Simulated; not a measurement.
# Zr2Si2F8, PBE: a self-consistent calculation at fixed positions

Program: an electronic-structure code (development build), plane waves with its own PAW datasets. The cell is a known structure type with other elements put in, at an estimated volume. It was generated, and needn't be a real material.

## Input

Lengths are in Å, energies in eV and positions fractional. Keys for the starting density, mixing and convergence are left out.

```yaml
crystal:
  lattice:
    - [-3.429916, 3.429916, 3.111948]
    - [3.429916, -3.429916, 3.111948]
    - [3.429916, 3.429916, -3.111948]
  atoms:
    - { symbol: Zr, position: [0.875, 0.125, 0.75] }
    - { symbol: Zr, position: [0.125, 0.875, 0.25] }
    - { symbol: Si, position: [0.375, 0.625, 0.75] }
    - { symbol: Si, position: [0.625, 0.375, 0.25] }
    - { symbol: F, position: [0.2603, 0.1948, 0.0655] }
    - { symbol: F, position: [0.1948, 0.6293, 0.9345] }
    - { symbol: F, position: [0.6293, 0.1948, 0.4345] }
    - { symbol: F, position: [0.1948, 0.2603, 0.5655] }
    - { symbol: F, position: [0.7397, 0.8052, 0.9345] }
    - { symbol: F, position: [0.8052, 0.7397, 0.4345] }
    - { symbol: F, position: [0.3707, 0.8052, 0.5655] }
    - { symbol: F, position: [0.8052, 0.3707, 0.0655] }
kpoints:
  mp_grid: { grid: [4, 4, 4], shift: [0.0, 0.0, 0.0] }
magnetization:
  spin_polarized: false
scf:
  occupations: { method: methfessel_paxton, width: 0.0122 }
  lower_state_search: "off"
hamiltonian:
  pseudopotentials: { kind: paw }
  xc: pbe
basis:
  ecutwfc: 420
```

## Result

- Free energy: -16099.6122 eV per cell, -1341.6344 eV per atom (its zero depends on the PAW datasets)
- Energy extrapolated to zero smearing: -16099.6122 eV per cell
- Valence electrons: 88
- k-points at the start of the run: 13
- Spin: not polarised

Electrons near each atom are the smooth valence density's integral over a sphere (radii in Å: Zr 1.40, Si 1.40, F 0.96). The spheres may overlap, only waves up to 11 Å⁻¹ are summed, and the values aren't ionic charges.

| Atom | Electrons |
|---|---|
| Zr 1 | 10.25 |
| Zr 2 | 10.25 |
| Si 3 | 6.33 |
| Si 4 | 6.33 |
| F 5 | 6.83 |
| F 6 | 6.83 |
| F 7 | 6.83 |
| F 8 | 6.83 |
| F 9 | 6.83 |
| F 10 | 6.83 |
| F 11 | 6.83 |
| F 12 | 6.83 |

Long-wave Fourier components of the smooth valence density, as its integral over the cell times exp(-iG·r), in electrons:

| h k l | d, Å | Re | Im |
|---|---|---|---|
| 0 1 0 | 4.609 | 8.05 | 0.00 |
| 0 1 -1 | 4.609 | -8.05 | 0.00 |
| 1 0 0 | 4.609 | 8.05 | 0.00 |
| 1 0 -1 | 4.609 | 8.05 | 0.00 |
| 1 -1 -1 | 3.430 | 23.5 | 0.00 |
| 1 -1 1 | 3.430 | -23.5 | 0.00 |
| 0 1 1 | 2.752 | -5.81 | 0.00 |
| 0 1 -2 | 2.752 | 5.81 | 0.00 |
| 1 0 1 | 2.752 | 5.81 | 0.00 |
| 1 0 -2 | 2.752 | 5.81 | 0.00 |
| 1 -2 0 | 2.752 | 5.81 | 0.00 |
| 1 -2 1 | 2.752 | 5.81 | 0.00 |
| 2 -1 0 | 2.752 | 5.81 | 0.00 |
| 2 -1 -1 | 2.752 | -5.81 | 0.00 |

This state isn't known to be the ground state.
